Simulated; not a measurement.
# Dy4Ni4B4, r2SCAN: a self-consistent calculation at fixed positions

Program: an electronic-structure code (development build), plane waves with its own PAW datasets. The cell is a known structure type with other elements put in, at an estimated volume. It was generated, and needn't be a real material.

## Input

Lengths are in Å, energies in eV and positions fractional. Keys for the starting density, mixing and convergence are left out.

```yaml
crystal:
  lattice:
    - [6.37564, 0.0, 0.0]
    - [0.0, 3.861041, 0.0]
    - [0.0, 0.0, 6.579928]
  atoms:
    - { symbol: Dy, position: [0.98961, 0.25, 0.69089] }
    - { symbol: Dy, position: [0.51039, 0.75, 0.19089] }
    - { symbol: Dy, position: [0.48961, 0.25, 0.80911] }
    - { symbol: Dy, position: [0.01039, 0.75, 0.30911] }
    - { symbol: Ni, position: [0.1499, 0.25, 0.0654] }
    - { symbol: Ni, position: [0.3501, 0.75, 0.5654] }
    - { symbol: Ni, position: [0.6499, 0.25, 0.4346] }
    - { symbol: Ni, position: [0.8501, 0.75, 0.9346] }
    - { symbol: B, position: [0.301, 0.25, 0.397] }
    - { symbol: B, position: [0.199, 0.75, 0.897] }
    - { symbol: B, position: [0.801, 0.25, 0.103] }
    - { symbol: B, position: [0.699, 0.75, 0.603] }
kpoints:
  mp_grid: { grid: [3, 5, 3], shift: [0.5, 0.0, 0.0] }
magnetization:
  spin_polarized: false
scf:
  occupations: { method: fermi_dirac }
  lower_state_search: standard
hamiltonian:
  pseudopotentials: { kind: paw }
  xc: r2scan
basis:
  ecutwfc: 500
```

## Result

- Free energy: -66464.0879 eV per cell, -5538.6740 eV per atom (its zero depends on the PAW datasets)
- Energy extrapolated to zero smearing: -66463.5337 eV per cell
- Valence electrons: 164
- k-points at the start of the run: 23 (the crystal's symmetry wasn't imposed)
- Spin: not polarised

Electrons near each atom are the smooth valence density's integral over a sphere (radii in Å: Dy 1.40, Ni 1.38, B 1.15). The spheres may overlap, only waves up to 11 Å⁻¹ are summed, and the values aren't ionic charges.

| Atom | Electrons |
|---|---|
| Dy 1 | 18.14 |
| Dy 2 | 18.14 |
| Dy 3 | 18.14 |
| Dy 4 | 18.14 |
| Ni 5 | 17.97 |
| Ni 6 | 17.96 |
| Ni 7 | 17.96 |
| Ni 8 | 17.97 |
| B 9 | 2.69 |
| B 10 | 2.69 |
| B 11 | 2.69 |
| B 12 | 2.69 |

Long-wave Fourier components of the smooth valence density, as its integral over the cell times exp(-iG·r), in electrons:

| h k l | d, Å | Re | Im |
|---|---|---|---|
| 1 0 1 | 4.579 | 13.3 | 0.00 |
| 1 0 -1 | 4.579 | 13.3 | 0.00 |
| 0 1 1 | 3.330 | 23.7 | 0.00 |
| 0 1 -1 | 3.330 | -23.7 | 0.00 |
| 0 0 2 | 3.290 | 0.77 | 0.00 |
| 2 0 0 | 3.188 | 29.9 | 0.00 |
| 1 1 1 | 2.952 | -37.3 | 0.00 |
| 1 1 -1 | 2.952 | -37.3 | 0.00 |
| 1 -1 1 | 2.952 | 37.3 | 0.00 |
| 1 -1 -1 | 2.952 | 37.3 | 0.00 |
| 1 0 2 | 2.924 | -24.8 | 0.00 |
| 1 0 -2 | 2.924 | 24.8 | 0.00 |
| 2 0 1 | 2.869 | -24.4 | 0.00 |
| 2 0 -1 | 2.869 | 24.4 | 0.00 |

This state isn't known to be the ground state.
